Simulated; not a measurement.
# GeNiMn, PBE: a self-consistent calculation at fixed positions

Program: an electronic-structure code (development build), plane waves with its own PAW datasets. The cell is a crystal's, with a point defect. It was generated, and needn't be a real material.

## Input

Lengths are in Å, energies in eV and positions fractional. Keys for the starting density, mixing and convergence are left out.

```yaml
crystal:
  lattice:
    - [-0.020729, 2.722343, 2.80944]
    - [2.785419, 0.017623, 2.771089]
    - [2.815415, 2.713988, -0.012373]
  atoms:
    - { symbol: Ge, position: [0.961977, 0.051942, 0.97133] }
    - { symbol: Ni, position: [0.452827, 0.501692, 0.536444] }
    - { symbol: Mn, position: [0.264392, 0.24137, 0.225282] }
kpoints:
  mp_grid: { grid: [6, 6, 6], shift: [0.5, 0.0, 0.0] }
magnetization:
  spin_polarized: false
scf:
  occupations: { method: gaussian, width: 0.0198 }
  lower_state_search: "off"
hamiltonian:
  pseudopotentials: { kind: paw }
  xc: pbe
basis:
  ecutwfc: 420
```

## Result

- Free energy: -14032.4295 eV per cell, -4677.4765 eV per atom (its zero depends on the PAW datasets)
- Energy extrapolated to zero smearing: -14032.4286 eV per cell
- Valence electrons: 47
- k-points at the start of the run: 108
- Spin: not polarised

Electrons near each atom are the smooth valence density's integral over a sphere (radii in Å: Ge 1.40, Ni 1.38, Mn 1.40). The spheres may overlap, only waves up to 11 Å⁻¹ are summed, and the values aren't ionic charges.

| Atom | Electrons |
|---|---|
| Ge 1 | 13.26 |
| Ni 2 | 17.77 |
| Mn 3 | 15.08 |

Long-wave Fourier components of the smooth valence density, as its integral over the cell times exp(-iG·r), in electrons:

| h k l | d, Å | Re | Im |
|---|---|---|---|
| 1 0 0 | 3.225 | -4.67 | -12.5 |
| 0 0 1 | 3.212 | -2.08 | -5.72 |
| 1 1 1 | 3.195 | -5.28 | 10.9 |
| 0 1 0 | 3.167 | -3.87 | -13.8 |
| 0 1 1 | 2.810 | 12.2 | -6.61 |
| 1 1 0 | 2.796 | 11.8 | 3.28 |
| 1 0 1 | 2.709 | 11.4 | 3.94 |
| 1 0 -1 | 2.000 | 23.5 | 3.87 |
| 1 2 1 | 1.964 | 24.5 | 0.07 |
| 2 1 1 | 1.955 | 23.6 | 6.07 |
| 1 1 2 | 1.954 | 24.0 | 2.13 |
| 1 -1 0 | 1.947 | 22.9 | 5.87 |
| 0 1 -1 | 1.937 | 23.4 | -1.98 |
| 0 1 2 | 1.697 | -3.96 | 9.99 |

This state isn't known to be the ground state.
